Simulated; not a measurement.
# Ge2Ti2Gd2, PBE +U: a self-consistent calculation at fixed positions

Program: an electronic-structure code (development build), plane waves with its own PAW datasets. The cell matches entry 1522056 of the Crystallography Open Database, at 0.971 times its volume per atom.

## Input

Lengths are in Å, energies in eV and positions fractional. Keys for the starting density, mixing and convergence are left out.

```yaml
crystal:
  lattice:
    - [-2.01258841, 2.01258841, 7.65130166]
    - [2.01258841, -2.01258841, 7.65130166]
    - [2.01258841, 2.01258841, -7.65130166]
  atoms:
    - { symbol: Ge, position: [0.1268, 0.1268, 0.0] }
    - { symbol: Ge, position: [0.8732, 0.8732, 0.0] }
    - { symbol: Ti, position: [0.5, 0.0, 0.5] }
    - { symbol: Ti, position: [0.0, 0.5, 0.5] }
    - { symbol: Gd, position: [0.3251, 0.3251, 0.0] }
    - { symbol: Gd, position: [0.6749, 0.6749, 0.0] }
kpoints:
  mp_grid: { grid: [5, 5, 6], shift: [0.5, 0.5, 0.5] }
magnetization:
  spin_polarized: true
scf:
  occupations: { method: gaussian, width: 0.243 }
hamiltonian:
  pseudopotentials: { kind: paw }
  xc: pbe
  hubbard:
    projectors: all-electron-ortho-atomic
    sites:
      - { species: Gd, l: f, u_eff: 4.0 }
      - { species: Ti, l: d, u_eff: 1.36 }
basis:
  ecutwfc: 420
```

## Result

- Free energy: -32255.1064 eV per cell, -5375.8511 eV per atom (its zero depends on the PAW datasets)
- Energy extrapolated to zero smearing: -32255.0719 eV per cell
- Valence electrons: 88
- k-points at the start of the run: 45
- Spin: collinear
- Total spin moment of the cell: about 18.1 μB

Electrons near each atom are the smooth valence density's integral over a sphere (radii in Å: Ge 1.40, Ti 1.40, Gd 1.40). The spheres may overlap, only waves up to 11 Å⁻¹ are summed, and the values aren't ionic charges. The spin moments are the program's own, from other spheres that don't overlap.

| Atom | Electrons | Spin moment, μB |
|---|---|---|
| Ge 1 | 13.18 | -0.08 |
| Ge 2 | 13.18 | -0.08 |
| Ti 3 | 10.87 | 1.08 |
| Ti 4 | 10.87 | 1.08 |
| Gd 5 | 15.76 | 7.24 |
| Gd 6 | 15.76 | 7.24 |

Long-wave Fourier components of the smooth valence density, as its integral over the cell times exp(-iG·r), in electrons:

| h k l | d, Å | Re | Im |
|---|---|---|---|
| 1 1 -1 | 7.651 | 2.27 | 0.00 |
| 0 1 0 | 3.893 | 4.00 | 0.00 |
| 0 1 -1 | 3.893 | 4.00 | 0.00 |
| 1 0 0 | 3.893 | 4.00 | 0.00 |
| 1 0 -1 | 3.893 | 4.00 | 0.00 |
| 2 2 -2 | 3.826 | -12.6 | 0.00 |
| 2 1 -2 | 3.160 | 6.71 | 0.00 |
| 1 2 -2 | 3.160 | 6.71 | 0.00 |
| 1 2 -1 | 3.160 | 6.71 | 0.00 |
| 2 1 -1 | 3.160 | 6.71 | 0.00 |
| 0 0 1 | 2.846 | 24.8 | 0.00 |
| 1 -1 0 | 2.846 | 24.8 | 0.00 |
| 0 2 -1 | 2.668 | -24.4 | 0.00 |
| 1 1 0 | 2.668 | -24.4 | 0.00 |

This state isn't known to be the ground state.
